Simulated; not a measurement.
# Sr2Cu3Se2O2, PBE: a self-consistent calculation at fixed positions

Program: an electronic-structure code (development build), plane waves with its own PAW datasets. The cell is disordered. It was generated, and needn't be a real material.

## Input

Lengths are in Å, energies in eV and positions fractional. Keys for the starting density, mixing and convergence are left out.

```yaml
crystal:
  lattice:
    - [6.002017, 0.501794, 1.27729]
    - [0.456149, 6.07941, 0.575246]
    - [-0.068863, 0.24619, 4.691787]
  atoms:
    - { symbol: Sr, position: [0.320055, 0.177591, 0.59754] }
    - { symbol: Sr, position: [0.980961, 0.680696, 0.830384] }
    - { symbol: Cu, position: [0.020418, 0.10756, 0.188048] }
    - { symbol: Se, position: [0.659616, 0.812763, 0.356632] }
    - { symbol: Se, position: [0.684404, 0.416696, 0.26325] }
    - { symbol: Cu, position: [0.790518, 0.168316, 0.715659] }
    - { symbol: Cu, position: [0.299949, 0.651005, 0.254192] }
    - { symbol: O, position: [0.427639, 0.757894, 0.789163] }
    - { symbol: O, position: [0.625127, 0.506024, 0.81548] }
kpoints:
  mp_grid: { grid: [3, 3, 4], shift: [0.0, 0.0, 0.0] }
magnetization:
  spin_polarized: false
scf:
  occupations: { method: fermi_dirac }
  lower_state_search: "off"
hamiltonian:
  pseudopotentials: { kind: paw }
  xc: pbe
basis:
  ecutwfc: 420
```

## Result

- Free energy: -39032.2041 eV per cell, -4336.9116 eV per atom (its zero depends on the PAW datasets)
- Energy extrapolated to zero smearing: -39032.1279 eV per cell
- Valence electrons: 121
- k-points at the start of the run: 19
- Spin: not polarised

Electrons near each atom are the smooth valence density's integral over a sphere (radii in Å: Sr 1.40, Cu 1.40, Se 1.40, O 0.95). The spheres may overlap, only waves up to 11 Å⁻¹ are summed, and the values aren't ionic charges.

| Atom | Electrons |
|---|---|
| Sr 1 | 8.11 |
| Sr 2 | 8.13 |
| Cu 3 | 18.33 |
| Se 4 | 15.03 |
| Se 5 | 15.12 |
| Cu 6 | 18.37 |
| Cu 7 | 18.34 |
| O 8 | 5.45 |
| O 9 | 5.45 |

Long-wave Fourier components of the smooth valence density, as its integral over the cell times exp(-iG·r), in electrons:

| h k l | d, Å | Re | Im |
|---|---|---|---|
| 0 1 0 | 5.992 | 0.20 | -0.02 |
| 1 0 0 | 5.969 | -1.39 | 18.5 |
| 1 1 0 | 4.584 | 36.7 | -15.9 |
| 0 0 1 | 4.576 | -5.90 | -19.9 |
| 1 0 1 | 3.987 | 1.20 | -4.93 |
| 1 -1 0 | 3.945 | 1.49 | 20.9 |
| 0 1 1 | 3.856 | 9.44 | 7.97 |
| 1 1 1 | 3.675 | -2.82 | -15.1 |
| 0 1 -1 | 3.451 | -16.7 | -6.92 |
| 1 0 -1 | 3.357 | 22.7 | -5.58 |
| 1 -1 1 | 3.051 | 11.3 | -19.3 |
| 0 2 0 | 2.996 | -17.1 | -30.3 |
| 2 0 0 | 2.984 | -18.0 | -1.92 |
| 1 -1 -1 | 2.929 | -8.65 | 11.7 |

This state isn't known to be the ground state.
